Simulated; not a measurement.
# ScSnB2O6, PBE: a self-consistent calculation at fixed positions

Program: an electronic-structure code (development build), plane waves with its own PAW datasets. The cell is a known structure type with other elements put in, then strained and with its atoms displaced. It was generated, and needn't be a real material.

## Input

Lengths are in Å, energies in eV and positions fractional. Keys for the starting density, mixing and convergence are left out.

```yaml
crystal:
  lattice:
    - [4.838973, 0.094748, 0.020433]
    - [-2.337432, 4.340095, 0.050059]
    - [-0.032791, -2.850338, 5.467164]
  atoms:
    - { symbol: Sc, position: [0.00846, 0.998777, 0.04509] }
    - { symbol: Sn, position: [0.48391, 0.979779, 0.50165] }
    - { symbol: B, position: [0.260632, 0.503699, 0.773862] }
    - { symbol: B, position: [0.733523, 0.497817, 0.271185] }
    - { symbol: O, position: [0.546803, 0.4599, 0.734652] }
    - { symbol: O, position: [0.293489, 0.831776, 0.747971] }
    - { symbol: O, position: [0.960366, 0.206302, 0.747306] }
    - { symbol: O, position: [0.463594, 0.507574, 0.25249] }
    - { symbol: O, position: [0.723597, 0.221637, 0.273919] }
    - { symbol: O, position: [0.03262, 0.758205, 0.240409] }
kpoints:
  mp_grid: { grid: [4, 5, 3], shift: [0.0, 0.0, 0.5] }
magnetization:
  spin_polarized: false
scf:
  occupations: { method: fermi_dirac }
  lower_state_search: "off"
hamiltonian:
  pseudopotentials: { kind: paw }
  xc: pbe
basis:
  ecutwfc: 420
```

## Result

- Free energy: -11882.6405 eV per cell, -1188.2641 eV per atom (its zero depends on the PAW datasets)
- Energy extrapolated to zero smearing: -11882.5945 eV per cell
- Valence electrons: 67
- k-points at the start of the run: 31
- Spin: not polarised

Electrons near each atom are the smooth valence density's integral over a sphere (radii in Å: Sc 1.40, Sn 1.40, B 1.15, O 0.95). The spheres may overlap, only waves up to 11 Å⁻¹ are summed, and the values aren't ionic charges.

| Atom | Electrons |
|---|---|
| Sc 1 | 9.43 |
| Sn 2 | 12.44 |
| B 3 | 3.78 |
| B 4 | 5.15 |
| O 5 | 5.75 |
| O 6 | 5.72 |
| O 7 | 5.74 |
| O 8 | 5.91 |
| O 9 | 5.89 |
| O 10 | 5.80 |

Long-wave Fourier components of the smooth valence density, as its integral over the cell times exp(-iG·r), in electrons:

| h k l | d, Å | Re | Im |
|---|---|---|---|
| 0 0 1 | 5.506 | -4.16 | -2.20 |
| 0 1 -1 | 4.209 | -4.28 | -0.91 |
| 1 0 0 | 4.186 | -4.74 | -0.73 |
| 1 -1 0 | 4.048 | -3.51 | -2.62 |
| 0 1 0 | 3.916 | 8.82 | -0.18 |
| 1 0 -1 | 3.787 | 9.47 | 1.79 |
| 1 -1 1 | 3.711 | 8.70 | -2.16 |
| 1 0 1 | 3.010 | 21.4 | -2.77 |
| 0 1 -2 | 2.966 | 17.9 | 5.38 |
| 1 -1 -1 | 2.943 | 20.5 | 1.02 |
| 0 0 2 | 2.753 | -14.8 | -2.90 |
| 0 1 1 | 2.673 | 0.13 | 0.96 |
| 1 0 -2 | 2.596 | 0.57 | 1.71 |
| 1 -1 2 | 2.581 | -2.65 | -2.63 |

This state isn't known to be the ground state.
